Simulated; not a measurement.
# O6Ga2In2, PBE: a self-consistent calculation at fixed positions

Program: an electronic-structure code (development build), plane waves with its own PAW datasets. The cell is strained, with displaced atoms. It was generated, and needn't be a real material.

## Input

Lengths are in Å, energies in eV and positions fractional. Keys for the starting density, mixing and convergence are left out.

```yaml
crystal:
  lattice:
    - [1.62129, 2.880258, -0.014991]
    - [-1.662976, 2.904326, 0.050025]
    - [-0.236473, 0.073568, 11.76154]
  atoms:
    - { symbol: O, position: [0.328699, 0.29797, 0.085813] }
    - { symbol: O, position: [0.682167, 0.646814, 0.585114] }
    - { symbol: O, position: [0.367913, 0.291014, 0.417684] }
    - { symbol: O, position: [0.682154, 0.664991, 0.909214] }
    - { symbol: O, position: [0.025681, 0.014856, 0.255355] }
    - { symbol: O, position: [0.001757, 0.044698, 0.754278] }
    - { symbol: Ga, position: [0.339357, 0.369055, 0.256713] }
    - { symbol: Ga, position: [0.637491, 0.658725, 0.734522] }
    - { symbol: In, position: [0.009339, 0.006637, 0.005602] }
    - { symbol: In, position: [0.95865, 0.028777, 0.509936] }
kpoints:
  mp_grid: { grid: [6, 6, 2], shift: [0.0, 0.5, 0.0] }
magnetization:
  spin_polarized: false
scf:
  occupations: { method: fermi_dirac }
  lower_state_search: "off"
hamiltonian:
  pseudopotentials: { kind: paw }
  xc: pbe
basis:
  ecutwfc: 420
```

## Result

- Free energy: -22166.3642 eV per cell, -2216.6364 eV per atom (its zero depends on the PAW datasets)
- Energy extrapolated to zero smearing: -22166.3641 eV per cell
- Valence electrons: 88
- k-points at the start of the run: 36
- Spin: not polarised

Electrons near each atom are the smooth valence density's integral over a sphere (radii in Å: O 0.95, Ga 1.40, In 1.40). The spheres may overlap, only waves up to 11 Å⁻¹ are summed, and the values aren't ionic charges.

| Atom | Electrons |
|---|---|
| O 1 | 5.76 |
| O 2 | 5.88 |
| O 3 | 5.79 |
| O 4 | 5.69 |
| O 5 | 5.78 |
| O 6 | 5.80 |
| Ga 7 | 13.04 |
| Ga 8 | 13.52 |
| In 9 | 11.72 |
| In 10 | 11.89 |

Long-wave Fourier components of the smooth valence density, as the integral over the cell of the density times exp(-iG·r), in electrons:

| h k l | d, Å | Re | Im |
|---|---|---|---|
| 0 0 1 | 11.754 | -1.87 | 0.54 |
| 0 0 2 | 5.877 | -1.57 | -2.51 |
| 0 0 3 | 3.918 | 3.49 | 1.00 |
| 0 0 4 | 2.938 | 30.3 | -2.18 |
| 1 1 0 | 2.892 | 8.17 | -3.12 |
| 0 1 0 | 2.872 | 5.04 | -3.45 |
| 1 0 0 | 2.837 | 3.90 | 0.77 |
| 0 1 1 | 2.817 | -19.8 | 0.68 |
| 1 1 1 | 2.816 | 23.6 | -0.78 |
| 1 1 -1 | 2.800 | -24.7 | -1.22 |
| 1 0 -1 | 2.776 | 24.0 | -2.97 |
| 0 1 -1 | 2.764 | 21.6 | 0.82 |
| 1 0 1 | 2.740 | -20.4 | -3.16 |
| 0 1 2 | 2.623 | 13.4 | -1.50 |

This state isn't known to be the ground state.
